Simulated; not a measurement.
# Ru2As2, PBE: a self-consistent calculation at fixed positions

Program: an electronic-structure code (development build), plane waves with its own PAW datasets. The cell is a known structure type with other elements put in, at an estimated volume. It was generated, and needn't be a real material.

## Input

Lengths are in Å, energies in eV and positions fractional. Keys for the starting density, mixing and convergence are left out.

```yaml
crystal:
  lattice:
    - [2.60727455, 2.60727455, 0.0]
    - [-2.60727455, 2.60727455, 0.0]
    - [0.0, 0.0, 5.2145491]
  atoms:
    - { symbol: Ru, position: [0.0, 0.0, 0.0], spin: 1.0 }
    - { symbol: Ru, position: [0.5, 0.5, 0.5], spin: 1.0 }
    - { symbol: As, position: [0.0, 0.0, 0.5] }
    - { symbol: As, position: [0.5, 0.5, 0.0] }
kpoints:
  mp_grid: { grid: [5, 5, 4], shift: [0.0, 0.0, 0.0] }
magnetization:
  spin_polarized: true
scf:
  occupations: { method: fermi_dirac }
  lower_state_search: "off"
hamiltonian:
  pseudopotentials: { kind: paw }
  xc: pbe
basis:
  ecutwfc: 420
```

## Result

- Free energy: -21468.1439 eV per cell, -5367.0360 eV per atom (its zero depends on the PAW datasets)
- Valence electrons: 62
- Spin: collinear
- Total spin moment of the cell: about 0.4 μB

Electrons near each atom are the smooth valence density's integral over a sphere (radii in Å: Ru 1.40, As 1.40). The spheres may overlap, only waves up to 11 Å⁻¹ are summed, and the values aren't ionic charges. The spin moments are the program's own, from other spheres that don't overlap.

| Atom | Electrons | Spin moment, μB |
|---|---|---|
| Ru 1 | 15.03 | 0.15 |
| Ru 2 | 15.03 | 0.15 |
| As 3 | 14.19 | 0.01 |
| As 4 | 14.19 | 0.01 |

Long-wave Fourier components of the smooth valence density, as its integral over the cell times exp(-iG·r), in electrons:

| h k l | d, Å | Re | Im |
|---|---|---|---|
| 0 1 1 | 3.011 | -0.66 | 0.00 |
| 0 1 -1 | 3.011 | -0.66 | 0.00 |
| 1 0 1 | 3.011 | -0.66 | 0.00 |
| 1 0 -1 | 3.011 | -0.66 | 0.00 |
| 0 0 2 | 2.607 | 34.7 | 0.00 |
| 1 1 0 | 2.607 | 34.7 | 0.00 |
| 1 -1 0 | 2.607 | 34.7 | 0.00 |
| 0 2 0 | 1.844 | 23.2 | 0.00 |
| 1 1 2 | 1.844 | 23.2 | 0.00 |
| 1 1 -2 | 1.844 | 23.2 | 0.00 |
| 1 -1 2 | 1.844 | 23.2 | 0.00 |
| 1 -1 -2 | 1.844 | 23.2 | 0.00 |
| 2 0 0 | 1.844 | 23.2 | 0.00 |
| 0 1 3 | 1.572 | -3.78 | 0.00 |

This state isn't known to be the ground state.
